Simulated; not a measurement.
# Tl2K2O2, r2SCAN: a self-consistent calculation at fixed positions

Program: an electronic-structure code (development build), plane waves with its own PAW datasets. The cell matches entry 1528008 of the Crystallography Open Database, at 1.007 times its volume per atom.

## Input

Lengths are in Å, energies in eV and positions fractional. Keys for the starting density, mixing and convergence are left out.

```yaml
crystal:
  lattice:
    - [0.0, 3.629003, 0.0]
    - [6.449223, -1.814502, 0.0]
    - [1.789266, 0.0, -6.040461]
  atoms:
    - { symbol: Tl, position: [0.362, 0.724, 0.851] }
    - { symbol: Tl, position: [0.638, 0.276, 0.149] }
    - { symbol: K, position: [0.128, 0.256, 0.654] }
    - { symbol: K, position: [0.872, 0.744, 0.346] }
    - { symbol: O, position: [0.748, 0.496, 0.76] }
    - { symbol: O, position: [0.252, 0.504, 0.24] }
kpoints:
  mp_grid: { grid: [5, 3, 3], shift: [0.0, 0.0, 0.0] }
magnetization:
  spin_polarized: false
scf:
  occupations: { method: fermi_dirac }
  lower_state_search: "off"
hamiltonian:
  pseudopotentials: { kind: paw }
  xc: r2scan
basis:
  ecutwfc: 500
```

## Result

- Free energy: -27140.5461 eV per cell, -4523.4243 eV per atom (its zero depends on the PAW datasets)
- Energy extrapolated to zero smearing: -27140.5461 eV per cell
- Valence electrons: 56
- k-points at the start of the run: 23
- Spin: not polarised

Electrons near each atom are the smooth valence density's integral over a sphere (radii in Å: Tl 1.40, K 1.40, O 0.95). The spheres may overlap, only waves up to 11 Å⁻¹ are summed, and the values aren't ionic charges.

| Atom | Electrons |
|---|---|
| Tl 1 | 11.23 |
| Tl 2 | 11.23 |
| K 3 | 7.89 |
| K 4 | 7.89 |
| O 5 | 5.56 |
| O 6 | 5.56 |

Long-wave Fourier components of the smooth valence density, as its integral over the cell times exp(-iG·r), in electrons:

| h k l | d, Å | Re | Im |
|---|---|---|---|
| 0 1 0 | 6.184 | -15.7 | 0.00 |
| 0 0 1 | 6.040 | 5.06 | 0.00 |
| 0 1 1 | 5.106 | -6.57 | 0.00 |
| 0 1 -1 | 3.813 | 1.61 | 0.00 |
| 1 0 0 | 3.482 | -2.70 | 0.00 |
| 1 -1 0 | 3.482 | -2.70 | 0.00 |
| 0 2 1 | 3.137 | 0.64 | 0.00 |
| 1 0 1 | 3.127 | -4.03 | 0.00 |
| 1 -1 -1 | 3.127 | -4.03 | 0.00 |
| 0 2 0 | 3.092 | -14.6 | 0.00 |
| 0 1 2 | 3.081 | -13.1 | 0.00 |
| 0 0 2 | 3.020 | -17.2 | 0.00 |
| 1 0 -1 | 2.917 | -14.2 | 0.00 |
| 1 -1 1 | 2.917 | -14.2 | 0.00 |

This state isn't known to be the ground state.
